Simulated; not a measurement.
# Ti2Cl4, r2SCAN: a self-consistent calculation at fixed positions

Program: an electronic-structure code (development build), plane waves with its own PAW datasets. The cell is a known structure type with other elements put in, at an estimated volume. It was generated, and needn't be a real material.

## Input

Lengths are in Å, energies in eV and positions fractional. Keys for the starting density, mixing and convergence are left out.

```yaml
crystal:
  lattice:
    - [6.19052495, 0.0, 0.0]
    - [0.0, 6.19052495, 0.0]
    - [0.0, 0.0, 4.06935196]
  atoms:
    - { symbol: Ti, position: [0.0, 0.0, 0.0], spin: 2.0 }
    - { symbol: Ti, position: [0.5, 0.5, 0.5], spin: 2.0 }
    - { symbol: Cl, position: [0.304, 0.304, 0.0] }
    - { symbol: Cl, position: [0.696, 0.696, 0.0] }
    - { symbol: Cl, position: [0.804, 0.196, 0.5] }
    - { symbol: Cl, position: [0.196, 0.804, 0.5] }
kpoints:
  mp_grid: { grid: [3, 3, 5], shift: [0.5, 0.5, 0.5] }
magnetization:
  spin_polarized: true
scf:
  occupations: { method: fermi_dirac }
hamiltonian:
  pseudopotentials: { kind: paw }
  xc: r2scan
basis:
  ecutwfc: 500
```

## Result

- Free energy: -9353.0527 eV per cell, -1558.8421 eV per atom (its zero depends on the PAW datasets)
- Energy extrapolated to zero smearing: -9353.0485 eV per cell
- Valence electrons: 52
- k-points at the start of the run: 9
- Spin: collinear
- Total spin moment of the cell: about 4.0 μB

Electrons near each atom are the smooth valence density's integral over a sphere (radii in Å: Ti 1.40, Cl 1.28). The spheres may overlap, only waves up to 11 Å⁻¹ are summed, and the values aren't ionic charges. The spin moments are the program's own, from other spheres that don't overlap.

| Atom | Electrons | Spin moment, μB |
|---|---|---|
| Ti 1 | 10.51 | 1.64 |
| Ti 2 | 10.51 | 1.64 |
| Cl 3 | 6.25 | 0.00 |
| Cl 4 | 6.25 | 0.00 |
| Cl 5 | 6.25 | 0.00 |
| Cl 6 | 6.25 | 0.00 |

Long-wave Fourier components of the smooth valence density, as its integral over the cell times exp(-iG·r), in electrons:

| h k l | d, Å | Re | Im |
|---|---|---|---|
| 1 1 0 | 4.377 | 20.3 | 0.00 |
| 1 -1 0 | 4.377 | 20.3 | 0.00 |
| 0 1 1 | 3.401 | 10.3 | 0.00 |
| 0 1 -1 | 3.401 | 10.3 | 0.00 |
| 1 0 1 | 3.401 | 10.3 | 0.00 |
| 1 0 -1 | 3.401 | 10.3 | 0.00 |
| 0 2 0 | 3.095 | 3.63 | 0.00 |
| 2 0 0 | 3.095 | 3.63 | 0.00 |
| 1 1 1 | 2.980 | -12.4 | 0.00 |
| 1 1 -1 | 2.980 | -12.4 | 0.00 |
| 1 -1 1 | 2.980 | 12.4 | 0.00 |
| 1 -1 -1 | 2.980 | 12.4 | 0.00 |
| 1 2 0 | 2.768 | 7.36 | 0.00 |
| 1 -2 0 | 2.768 | -7.36 | 0.00 |

This state isn't known to be the ground state.
